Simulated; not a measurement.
# Ba2P2Gd2, r2SCAN: a self-consistent calculation at fixed positions

Program: an electronic-structure code (development build), plane waves with its own PAW datasets. The cell is a known structure type with other elements put in, at an estimated volume. It was generated, and needn't be a real material.

## Input

Lengths are in Å, energies in eV and positions fractional. Keys for the starting density, mixing and convergence are left out.

```yaml
crystal:
  lattice:
    - [2.32858024, 4.0332184, 0.0]
    - [-2.32858024, 4.0332184, 0.0]
    - [0.0, 0.0, 9.14444158]
  atoms:
    - { symbol: Ba, position: [0.0, 0.0, 0.0] }
    - { symbol: Ba, position: [0.0, 0.0, 0.5] }
    - { symbol: P, position: [0.3333, 0.3334, 0.25] }
    - { symbol: P, position: [0.6666, 0.6667, 0.75] }
    - { symbol: Gd, position: [0.3333, 0.3334, 0.75] }
    - { symbol: Gd, position: [0.6666, 0.6667, 0.25] }
kpoints:
  mp_grid: { grid: [5, 5, 2], shift: [0.0, 0.0, 0.0] }
magnetization:
  spin_polarized: true
scf:
  occupations: { method: methfessel_paxton, width: 0.0115 }
hamiltonian:
  pseudopotentials: { kind: paw }
  xc: r2scan
basis:
  ecutwfc: 500
```

## Result

- Free energy: -32143.9875 eV per cell, -5357.3313 eV per atom (its zero depends on the PAW datasets)
- Energy extrapolated to zero smearing: -32143.9875 eV per cell
- Valence electrons: 66
- k-points at the start of the run: 26 (the crystal's symmetry wasn't imposed)
- Spin: collinear
- Total spin moment of the cell: about 17.2 μB

Electrons near each atom are the smooth valence density's integral over a sphere (radii in Å: Ba 1.40, P 1.39, Gd 1.40). The spheres may overlap, only waves up to 11 Å⁻¹ are summed, and the values aren't ionic charges. The spin moments are the program's own, from other spheres that don't overlap.

| Atom | Electrons | Spin moment, μB |
|---|---|---|
| Ba 1 | 7.44 | 0.27 |
| Ba 2 | 7.44 | 0.27 |
| P 3 | 4.64 | -0.04 |
| P 4 | 4.64 | -0.04 |
| Gd 5 | 15.95 | 7.34 |
| Gd 6 | 15.95 | 7.34 |

Long-wave Fourier components of the smooth valence density, as its integral over the cell times exp(-iG·r), in electrons:

| h k l | d, Å | Re | Im |
|---|---|---|---|
| 0 0 2 | 4.572 | -22.3 | 0.00 |
| 0 1 0 | 4.033 | -5.46 | 0.01 |
| 1 0 0 | 4.033 | -5.45 | -0.01 |
| 1 1 0 | 4.033 | -5.45 | 0.00 |
| 0 1 1 | 3.690 | 16.4 | -0.01 |
| 0 1 -1 | 3.690 | -16.4 | 0.01 |
| 1 0 1 | 3.690 | 16.4 | 0.01 |
| 1 0 -1 | 3.690 | -16.4 | -0.01 |
| 1 1 1 | 3.690 | -16.4 | 0.00 |
| 1 1 -1 | 3.690 | 16.4 | 0.00 |
| 0 1 2 | 3.025 | 19.3 | 0.00 |
| 0 1 -2 | 3.025 | 19.3 | 0.00 |
| 1 0 2 | 3.025 | 19.3 | 0.00 |
| 1 0 -2 | 3.025 | 19.3 | 0.00 |

This state isn't known to be the ground state.
